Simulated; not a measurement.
# Br4Be2, a composed functional: a self-consistent calculation at fixed positions

Program: an electronic-structure code (development build), plane waves with its own PAW datasets. The cell is disordered. It was generated, and needn't be a real material.

## Input

Lengths are in Å, energies in eV and positions fractional. Keys for the starting density, mixing and convergence are left out.

```yaml
crystal:
  lattice:
    - [5.218463, 0.080762, 0.329233]
    - [0.763572, 5.747047, 0.108124]
    - [0.770083, -0.045711, 5.816575]
  atoms:
    - { symbol: Br, position: [0.601232, 0.307603, 0.32871] }
    - { symbol: Br, position: [0.812611, 0.016576, 0.857665] }
    - { symbol: Br, position: [0.313168, 0.67822, 0.015902] }
    - { symbol: Br, position: [0.04191, 0.51806, 0.618096] }
    - { symbol: Be, position: [0.548307, 0.794725, 0.521163] }
    - { symbol: Be, position: [0.125294, 0.058528, 0.369208] }
kpoints:
  mp_grid: { grid: [4, 3, 3], shift: [0.0, 0.5, 0.0] }
magnetization:
  spin_polarized: false
scf:
  occupations: { method: fermi_dirac, width: 0.0817 }
  lower_state_search: "off"
hamiltonian:
  pseudopotentials: { kind: paw }
  xc:
    exchange: { pbe: { weight: 1.0, kappa: 0.83, mu: 0.1353 } }
    correlation: pbesol
total_charge: -1
basis:
  ecutwfc: 420
```

## Result

- Free energy: -11149.5301 eV per cell, -1858.2550 eV per atom (its zero depends on the PAW datasets)
- Energy extrapolated to zero smearing: -11149.4890 eV per cell
- Valence electrons: 33
- k-points at the start of the run: 19
- Spin: not polarised

Electrons near each atom are the smooth valence density's integral over a sphere (radii in Å: Br 1.40, Be 1.31). The spheres may overlap, only waves up to 11 Å⁻¹ are summed, and the values aren't ionic charges.

| Atom | Electrons |
|---|---|
| Br 1 | 5.98 |
| Br 2 | 6.03 |
| Br 3 | 5.99 |
| Br 4 | 6.00 |
| Be 5 | 0.98 |
| Be 6 | 0.96 |

Long-wave Fourier components of the smooth valence density, as its integral over the cell times exp(-iG·r), in electrons:

| h k l | d, Å | Re | Im |
|---|---|---|---|
| 0 0 1 | 5.757 | 0.30 | 2.05 |
| 0 1 0 | 5.735 | -2.87 | 0.63 |
| 1 0 0 | 5.077 | 0.55 | 1.31 |
| 1 0 1 | 4.230 | -2.83 | 5.52 |
| 1 1 0 | 4.109 | 5.99 | 6.73 |
| 0 1 -1 | 4.064 | 7.35 | 3.09 |
| 0 1 1 | 4.062 | 0.67 | 6.28 |
| 1 1 1 | 3.619 | 4.12 | -3.17 |
| 1 -1 0 | 3.554 | -5.84 | 3.59 |
| 1 0 -1 | 3.491 | -0.68 | -7.22 |
| 1 -1 1 | 3.224 | -4.33 | 4.62 |
| 1 1 -1 | 3.124 | 6.55 | 4.27 |
| 0 0 2 | 2.878 | 1.21 | 1.87 |
| 0 2 0 | 2.867 | 1.50 | -1.41 |

This state isn't known to be the ground state.
